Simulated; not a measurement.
# Ba3P3Na3, PBE: a self-consistent calculation at fixed positions

Program: an electronic-structure code (development build), plane waves with its own PAW datasets. The cell matches entry 8104015 of the Crystallography Open Database, at 1.047 times its volume per atom.

## Input

Lengths are in Å, energies in eV and positions fractional. Keys for the starting density, mixing and convergence are left out.

```yaml
crystal:
  lattice:
    - [4.031812, 6.983302, 0.0]
    - [-4.031812, 6.983302, 0.0]
    - [0.0, 0.0, 4.748805]
  atoms:
    - { symbol: Ba, position: [0.58525, 0.41475, 0.5] }
    - { symbol: Ba, position: [0.41475, 0.0, 0.5] }
    - { symbol: Ba, position: [0.0, 0.58525, 0.5] }
    - { symbol: P, position: [0.33333, 0.33334, 0.0] }
    - { symbol: P, position: [0.66667, 0.66666, 0.0] }
    - { symbol: Na, position: [0.238, 0.762, 0.0] }
    - { symbol: Na, position: [0.762, 0.0, 0.0] }
    - { symbol: Na, position: [0.0, 0.238, 0.0] }
    - { symbol: P, position: [0.0, 0.0, 0.5] }
kpoints:
  mp_grid: { grid: [3, 3, 4], shift: [0.0, 0.0, 0.0] }
magnetization:
  spin_polarized: false
scf:
  occupations: { method: fermi_dirac, width: 0.0152 }
  lower_state_search: "off"
hamiltonian:
  pseudopotentials: { kind: paw }
  xc: pbe
basis:
  ecutwfc: 420
```

## Result

- Free energy: -24582.1579 eV per cell, -2731.3509 eV per atom (its zero depends on the PAW datasets)
- Energy extrapolated to zero smearing: -24582.1579 eV per cell
- Valence electrons: 72
- k-points at the start of the run: 9
- Spin: not polarised

Electrons near each atom are the smooth valence density's integral over a sphere (radii in Å: Ba 1.40, P 1.39, Na 1.40). The spheres may overlap, only waves up to 11 Å⁻¹ are summed, and the values aren't ionic charges.

| Atom | Electrons |
|---|---|
| Ba 1 | 7.36 |
| Ba 2 | 7.36 |
| Ba 3 | 7.36 |
| P 4 | 4.31 |
| P 5 | 4.31 |
| Na 6 | 8.29 |
| Na 7 | 8.29 |
| Na 8 | 8.29 |
| P 9 | 4.29 |

Long-wave Fourier components of the smooth valence density, as its integral over the cell times exp(-iG·r), in electrons:

| h k l | d, Å | Re | Im |
|---|---|---|---|
| 0 1 0 | 6.983 | 3.84 | 0.00 |
| 1 1 0 | 6.983 | 3.84 | 0.00 |
| 1 0 0 | 6.983 | 3.84 | 0.00 |
| 0 0 1 | 4.749 | 8.35 | 0.00 |
| 1 2 0 | 4.032 | -3.38 | 3.63 |
| 1 -1 0 | 4.032 | -3.38 | 3.63 |
| 2 1 0 | 4.032 | -3.38 | -3.63 |
| 0 1 1 | 3.927 | 6.13 | 0.00 |
| 0 1 -1 | 3.927 | 6.13 | 0.00 |
| 1 0 1 | 3.927 | 6.13 | 0.00 |
| 1 0 -1 | 3.927 | 6.13 | 0.00 |
| 1 1 1 | 3.927 | 6.13 | 0.00 |
| 1 1 -1 | 3.927 | 6.13 | 0.00 |
| 0 2 0 | 3.492 | 1.70 | 0.00 |

This state isn't known to be the ground state.
